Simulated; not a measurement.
# Sr2Cd4Sb3Se, PBE: a self-consistent calculation at fixed positions

Program: an electronic-structure code (development build), plane waves with its own PAW datasets. The cell is a crystal's, with a point defect. It was generated, and needn't be a real material.

## Input

Lengths are in Å, energies in eV and positions fractional. Keys for the starting density, mixing and convergence are left out.

```yaml
crystal:
  lattice:
    - [6.879432, 4.327194, 0.147121]
    - [-2.026955, 3.866141, -0.114142]
    - [2.643228, 4.003016, 7.667771]
  atoms:
    - { symbol: Sr, position: [0.976541, 0.011069, 0.027636] }
    - { symbol: Sr, position: [0.469869, 0.564275, 0.043736] }
    - { symbol: Cd, position: [0.349221, 0.718145, 0.661759] }
    - { symbol: Cd, position: [0.851136, 0.196331, 0.643442] }
    - { symbol: Cd, position: [0.138751, 0.878266, 0.359515] }
    - { symbol: Cd, position: [0.665651, 0.326887, 0.339337] }
    - { symbol: Sb, position: [0.996772, 0.360239, 0.26573] }
    - { symbol: Se, position: [0.528555, 0.946174, 0.214146] }
    - { symbol: Sb, position: [0.434208, 0.145209, 0.766686] }
    - { symbol: Sb, position: [0.941488, 0.664934, 0.746362] }
kpoints:
  mp_grid: { grid: [3, 4, 3], shift: [0.0, 0.0, 0.0] }
magnetization:
  spin_polarized: false
scf:
  occupations: { method: fermi_dirac }
  lower_state_search: "off"
hamiltonian:
  pseudopotentials: { kind: paw }
  xc: pbe
basis:
  ecutwfc: 420
```

## Result

- Free energy: -65031.0608 eV per cell, -6503.1061 eV per atom (its zero depends on the PAW datasets)
- Energy extrapolated to zero smearing: -65031.0095 eV per cell
- Valence electrons: 161
- k-points at the start of the run: 19
- Spin: not polarised

Electrons near each atom are the smooth valence density's integral over a sphere (radii in Å: Sr 1.40, Cd 1.40, Sb 1.40, Se 1.40). The spheres may overlap, only waves up to 11 Å⁻¹ are summed, and the values aren't ionic charges.

| Atom | Electrons |
|---|---|
| Sr 1 | 8.12 |
| Sr 2 | 8.13 |
| Cd 3 | 18.85 |
| Cd 4 | 18.92 |
| Cd 5 | 18.86 |
| Cd 6 | 18.84 |
| Sb 7 | 13.50 |
| Se 8 | 15.12 |
| Sb 9 | 13.32 |
| Sb 10 | 13.34 |

Long-wave Fourier components of the smooth valence density, as its integral over the cell times exp(-iG·r), in electrons:

| h k l | d, Å | Re | Im |
|---|---|---|---|
| 0 0 1 | 7.639 | -23.3 | -4.39 |
| 1 0 1 | 7.275 | -2.81 | -1.23 |
| 1 0 0 | 7.040 | 1.93 | 3.66 |
| 1 0 2 | 4.390 | 6.46 | 5.49 |
| 0 1 0 | 4.241 | 13.0 | -4.00 |
| 1 0 -1 | 4.236 | -14.3 | -1.56 |
| 0 1 1 | 4.124 | -9.50 | -0.18 |
| 2 0 1 | 4.049 | -41.7 | -5.44 |
| 1 1 1 | 3.965 | -40.5 | 3.73 |
| 0 0 2 | 3.820 | -52.2 | -6.60 |
| 1 -1 0 | 3.709 | -39.3 | -6.30 |
| 2 0 2 | 3.638 | 33.0 | -15.7 |
| 1 1 0 | 3.561 | 33.1 | -10.8 |
| 2 0 0 | 3.520 | 27.0 | 14.6 |

This state isn't known to be the ground state.
